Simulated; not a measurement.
# Th4Se8, r2SCAN: a self-consistent calculation at fixed positions

Program: an electronic-structure code (development build), plane waves with its own PAW datasets. The cell is strained, with displaced atoms. It was generated, and needn't be a real material.

## Input

Lengths are in Å, energies in eV and positions fractional. Keys for the starting density, mixing and convergence are left out.

```yaml
crystal:
  lattice:
    - [9.023061, 0.039527, -0.066664]
    - [0.033186, 7.536793, 0.009484]
    - [-0.032508, 0.005509, 4.362025]
  atoms:
    - { symbol: Th, position: [0.127963, 0.244205, 0.245404] }
    - { symbol: Th, position: [0.872621, 0.744381, 0.753724] }
    - { symbol: Th, position: [0.636037, 0.247706, 0.735649] }
    - { symbol: Th, position: [0.375095, 0.750896, 0.274674] }
    - { symbol: Se, position: [0.079739, 0.869329, 0.259736] }
    - { symbol: Se, position: [0.935736, 0.104239, 0.753853] }
    - { symbol: Se, position: [0.571534, 0.612871, 0.754155] }
    - { symbol: Se, position: [0.436945, 0.371901, 0.254077] }
    - { symbol: Se, position: [0.809389, 0.470972, 0.247206] }
    - { symbol: Se, position: [0.176186, 0.540322, 0.777502] }
    - { symbol: Se, position: [0.311562, 0.028719, 0.757589] }
    - { symbol: Se, position: [0.676576, 0.966828, 0.245058] }
kpoints:
  mp_grid: { grid: [2, 3, 4], shift: [0.0, 0.0, 0.0] }
magnetization:
  spin_polarized: false
scf:
  occupations: { method: fermi_dirac }
  lower_state_search: "off"
hamiltonian:
  pseudopotentials: { kind: paw }
  xc: r2scan
basis:
  ecutwfc: 500
```

## Result

- Free energy: -96826.0891 eV per cell, -8068.8408 eV per atom (its zero depends on the PAW datasets)
- Energy extrapolated to zero smearing: -96826.0867 eV per cell
- Valence electrons: 176
- k-points at the start of the run: 14
- Spin: not polarised

Electrons near each atom are the smooth valence density's integral over a sphere (radii in Å: Th 1.40, Se 1.40). The spheres may overlap, only waves up to 11 Å⁻¹ are summed, and the values aren't ionic charges.

| Atom | Electrons |
|---|---|
| Th 1 | 8.45 |
| Th 2 | 8.50 |
| Th 3 | 8.49 |
| Th 4 | 8.48 |
| Se 5 | 15.35 |
| Se 6 | 15.36 |
| Se 7 | 15.36 |
| Se 8 | 15.31 |
| Se 9 | 15.17 |
| Se 10 | 15.12 |
| Se 11 | 15.15 |
| Se 12 | 15.15 |

Long-wave Fourier components of the smooth valence density, as the integral over the cell of the density times exp(-iG·r), in electrons:

| h k l | d, Å | Re | Im |
|---|---|---|---|
| 1 0 0 | 9.022 | -0.31 | -0.05 |
| 0 1 0 | 7.537 | 0.70 | 2.25 |
| 1 1 0 | 5.809 | 16.2 | -0.48 |
| 1 -1 0 | 5.759 | 13.7 | -4.92 |
| 2 0 0 | 4.511 | -2.58 | -5.41 |
| 0 0 1 | 4.362 | 1.79 | -0.12 |
| 1 0 -1 | 3.950 | -6.14 | -3.95 |
| 1 0 1 | 3.904 | 9.25 | 1.97 |
| 2 1 0 | 3.886 | 10.7 | 0.04 |
| 2 -1 0 | 3.856 | -11.7 | 1.91 |
| 0 1 1 | 3.779 | -2.64 | 0.42 |
| 0 1 -1 | 3.771 | -0.64 | -0.86 |
| 0 2 0 | 3.768 | 27.1 | -1.34 |
| 1 1 -1 | 3.501 | -13.9 | -0.54 |

This state isn't known to be the ground state.
